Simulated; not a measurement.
# O4Cr2Na2, r2SCAN +U: a self-consistent calculation at fixed positions

Program: an electronic-structure code (development build), plane waves with its own PAW datasets. The cell is a known structure type with other elements put in, at an estimated volume. It was generated, and needn't be a real material.

## Input

Lengths are in Å, energies in eV and positions fractional. Keys for the starting density, mixing and convergence are left out.

```yaml
crystal:
  lattice:
    - [-0.71299577, 4.32430014, -5.27786383]
    - [2.68630815, -1.44143371, 0.0]
    - [0.71299577, 1.44143272, 5.27786383]
  atoms:
    - { symbol: O, position: [0.2415, 0.761, 0.0365] }
    - { symbol: O, position: [0.7415, 0.761, 0.5365] }
    - { symbol: O, position: [0.2585, 0.239, 0.4635] }
    - { symbol: O, position: [0.7585, 0.239, 0.9635] }
    - { symbol: Cr, position: [0.0, 0.0, 0.0], spin: -0.57 }
    - { symbol: Cr, position: [0.5, 0.0, 0.5], spin: -0.57 }
    - { symbol: Na, position: [0.0, 0.5, 0.5] }
    - { symbol: Na, position: [0.5, 0.5, 0.0] }
kpoints:
  mp_grid: { grid: [4, 7, 4], shift: [0.0, 0.5, 0.5] }
magnetization:
  spin_polarized: true
scf:
  occupations: { method: cold, width: 0.1018 }
  lower_state_search: "off"
hamiltonian:
  pseudopotentials: { kind: paw }
  xc: r2scan
  hubbard:
    projectors: all-electron-ortho-atomic
    sites: [{ species: Cr, l: d, u_eff: 6.26 }]
basis:
  ecutwfc: 500
```

## Result

- Free energy: -12017.9654 eV per cell, -1502.2457 eV per atom (its zero depends on the PAW datasets)
- Valence electrons: 70
- Spin: collinear
- Total spin moment of the cell: about -6.0 μB

Electrons near each atom are the smooth valence density's integral over a sphere (radii in Å: O 0.95, Cr 1.40, Na 1.40). The spheres may overlap, only waves up to 11 Å⁻¹ are summed, and the values aren't ionic charges. The spin moments are the program's own, from other spheres that don't overlap.

| Atom | Electrons | Spin moment, μB |
|---|---|---|
| O 1 | 5.81 | 0.05 |
| O 2 | 5.81 | 0.05 |
| O 3 | 5.81 | 0.05 |
| O 4 | 5.81 | 0.05 |
| Cr 5 | 13.86 | -2.53 |
| Cr 6 | 13.86 | -2.53 |
| Na 7 | 8.61 | 0.00 |
| Na 8 | 8.61 | 0.00 |

Long-wave Fourier components of the smooth valence density, as the integral over the cell of the density times exp(-iG·r), in electrons:

| h k l | d, Å | Re | Im |
|---|---|---|---|
| 1 0 -1 | 5.278 | 14.1 | 0.00 |
| 0 1 0 | 2.662 | 5.53 | 0.00 |
| 2 0 -2 | 2.639 | 15.4 | 0.00 |
| 1 -1 -1 | 2.516 | 13.6 | 0.00 |
| 2 -1 0 | 2.502 | 1.11 | 0.00 |
| 1 0 1 | 2.502 | 1.11 | 0.00 |
| 1 -1 1 | 2.430 | 12.6 | 0.00 |
| 2 0 0 | 2.430 | 12.6 | 0.00 |
| 1 1 -1 | 2.258 | 40.6 | 0.00 |
| 3 -1 -1 | 2.122 | 37.1 | 0.00 |
| 0 0 2 | 2.122 | 37.1 | 0.00 |
| 2 -1 -2 | 2.014 | -4.71 | 0.00 |
| 0 1 -2 | 1.997 | -2.03 | 0.00 |
| 3 0 -1 | 1.997 | -2.03 | 0.00 |

This state isn't known to be the ground state.
